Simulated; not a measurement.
# VK3O8C, r2SCAN: a self-consistent calculation at fixed positions

Program: an electronic-structure code (development build), plane waves with its own PAW datasets. The cell is strained, with displaced atoms. It was generated, and needn't be a real material.

## Input

Lengths are in Å, energies in eV and positions fractional. Keys for the starting density, mixing and convergence are left out.

```yaml
crystal:
  lattice:
    - [4.569753, 4.717675, 0.017547]
    - [4.555513, -4.703891, 0.00186]
    - [3.073691, -0.003277, -4.744737]
  atoms:
    - { symbol: V, position: [0.410424, 0.412816, 0.791977] }
    - { symbol: K, position: [0.001258, 0.015706, 0.7122] }
    - { symbol: K, position: [0.764288, 0.328808, 0.160291] }
    - { symbol: K, position: [0.33111, 0.773528, 0.159234] }
    - { symbol: O, position: [0.308874, 0.306109, 0.151541] }
    - { symbol: O, position: [0.657668, 0.658999, 0.726875] }
    - { symbol: O, position: [0.659569, 0.668613, 0.341452] }
    - { symbol: O, position: [0.921867, 0.922798, 0.307816] }
    - { symbol: O, position: [0.442823, 0.158347, 0.700418] }
    - { symbol: O, position: [0.163191, 0.446355, 0.698371] }
    - { symbol: O, position: [0.647715, 0.230013, 0.74075] }
    - { symbol: O, position: [0.238771, 0.650848, 0.727003] }
    - { symbol: C, position: [0.744195, 0.760579, 0.45023] }
kpoints:
  mp_grid: { grid: [3, 3, 4], shift: [0.5, 0.5, 0.5] }
magnetization:
  spin_polarized: false
scf:
  occupations: { method: fermi_dirac }
  lower_state_search: "off"
hamiltonian:
  pseudopotentials: { kind: paw }
  xc: r2scan
basis:
  ecutwfc: 500
```

## Result

- Free energy: -12346.9708 eV per cell, -949.7670 eV per atom (its zero depends on the PAW datasets)
- Energy extrapolated to zero smearing: -12346.9708 eV per cell
- Valence electrons: 92
- k-points at the start of the run: 18
- Spin: not polarised

Electrons near each atom are the smooth valence density's integral over a sphere (radii in Å: V 1.40, K 1.40, O 0.95, C 1.06). The spheres may overlap, only waves up to 11 Å⁻¹ are summed, and the values aren't ionic charges.

| Atom | Electrons |
|---|---|
| V 1 | 13.64 |
| K 2 | 7.82 |
| K 3 | 7.83 |
| K 4 | 7.84 |
| O 5 | 5.62 |
| O 6 | 5.94 |
| O 7 | 6.03 |
| O 8 | 5.92 |
| O 9 | 5.62 |
| O 10 | 5.67 |
| O 11 | 5.60 |
| O 12 | 5.64 |
| C 13 | 5.93 |

Long-wave Fourier components of the smooth valence density, as the integral over the cell of the density times exp(-iG·r), in electrons:

| h k l | d, Å | Re | Im |
|---|---|---|---|
| 1 0 0 | 5.960 | -13.5 | -2.82 |
| 0 1 0 | 5.935 | -11.8 | -3.03 |
| 0 1 1 | 4.834 | 6.89 | -17.3 |
| 1 0 1 | 4.831 | 6.41 | -16.1 |
| 0 0 1 | 4.751 | -1.21 | 16.2 |
| 1 -1 0 | 4.711 | 17.7 | 1.25 |
| 1 1 1 | 4.351 | -11.5 | 2.08 |
| 1 1 0 | 3.835 | 11.8 | 12.0 |
| 1 -1 -1 | 3.351 | -6.70 | -5.04 |
| 1 -1 1 | 3.340 | -8.06 | 3.26 |
| 2 0 1 | 3.199 | 6.24 | 21.0 |
| 0 2 1 | 3.193 | 8.41 | 21.8 |
| 1 0 -1 | 3.131 | -13.7 | 0.42 |
| 0 1 -1 | 3.122 | -13.6 | -0.02 |

This state isn't known to be the ground state.
